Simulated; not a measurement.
# Sn2Lu2Ag2, r2SCAN: a self-consistent calculation at fixed positions

Program: an electronic-structure code (development build), plane waves with its own PAW datasets. The cell is disordered. It was generated, and needn't be a real material.

## Input

Lengths are in Å, energies in eV and positions fractional. Keys for the starting density, mixing and convergence are left out.

```yaml
crystal:
  lattice:
    - [5.347373, 0.621298, 0.201204]
    - [-1.012797, 6.144633, -0.3686]
    - [-0.532244, 0.181415, 4.18969]
  atoms:
    - { symbol: Sn, position: [0.621692, 0.738787, 0.35215] }
    - { symbol: Sn, position: [0.364709, 0.290876, 0.78794] }
    - { symbol: Lu, position: [0.207235, 0.72061, 0.770995] }
    - { symbol: Lu, position: [0.844159, 0.109318, 0.731339] }
    - { symbol: Ag, position: [0.01783, 0.418415, 0.250268] }
    - { symbol: Ag, position: [0.268397, 0.046003, 0.277515] }
kpoints:
  mp_grid: { grid: [4, 3, 4], shift: [0.0, 0.5, 0.5] }
magnetization:
  spin_polarized: false
scf:
  occupations: { method: gaussian, width: 0.0445 }
  lower_state_search: "off"
hamiltonian:
  pseudopotentials: { kind: paw }
  xc: r2scan
basis:
  ecutwfc: 500
```

## Result

- Free energy: -56772.5789 eV per cell, -9462.0965 eV per atom (its zero depends on the PAW datasets)
- Energy extrapolated to zero smearing: -56772.5767 eV per cell
- Valence electrons: 116
- k-points at the start of the run: 24
- Spin: not polarised

Electrons near each atom are the smooth valence density's integral over a sphere (radii in Å: Sn 1.40, Lu 1.40, Ag 1.40). The spheres may overlap, only waves up to 11 Å⁻¹ are summed, and the values aren't ionic charges.

| Atom | Electrons |
|---|---|
| Sn 1 | 12.30 |
| Sn 2 | 12.51 |
| Lu 3 | 22.91 |
| Lu 4 | 22.89 |
| Ag 5 | 18.19 |
| Ag 6 | 18.35 |

Long-wave Fourier components of the smooth valence density, as the integral over the cell of the density times exp(-iG·r), in electrons:

| h k l | d, Å | Re | Im |
|---|---|---|---|
| 0 1 0 | 6.231 | 10.8 | -5.07 |
| 1 0 0 | 5.362 | 16.4 | -21.9 |
| 0 0 1 | 4.213 | -6.13 | 11.4 |
| 1 -1 0 | 4.168 | -14.6 | 14.5 |
| 1 1 0 | 3.968 | 4.94 | -4.64 |
| 0 1 1 | 3.490 | -5.68 | 4.92 |
| 0 1 -1 | 3.490 | -3.54 | -11.3 |
| 1 0 -1 | 3.455 | 3.07 | -9.45 |
| 1 0 1 | 3.187 | 1.04 | -4.53 |
| 0 2 0 | 3.115 | -10.9 | -16.5 |
| 1 -1 -1 | 3.063 | 8.21 | 3.94 |
| 1 1 -1 | 2.981 | 43.1 | -39.9 |
| 1 -1 1 | 2.872 | -16.4 | -12.1 |
| 1 1 1 | 2.804 | -35.4 | 52.9 |

This state isn't known to be the ground state.
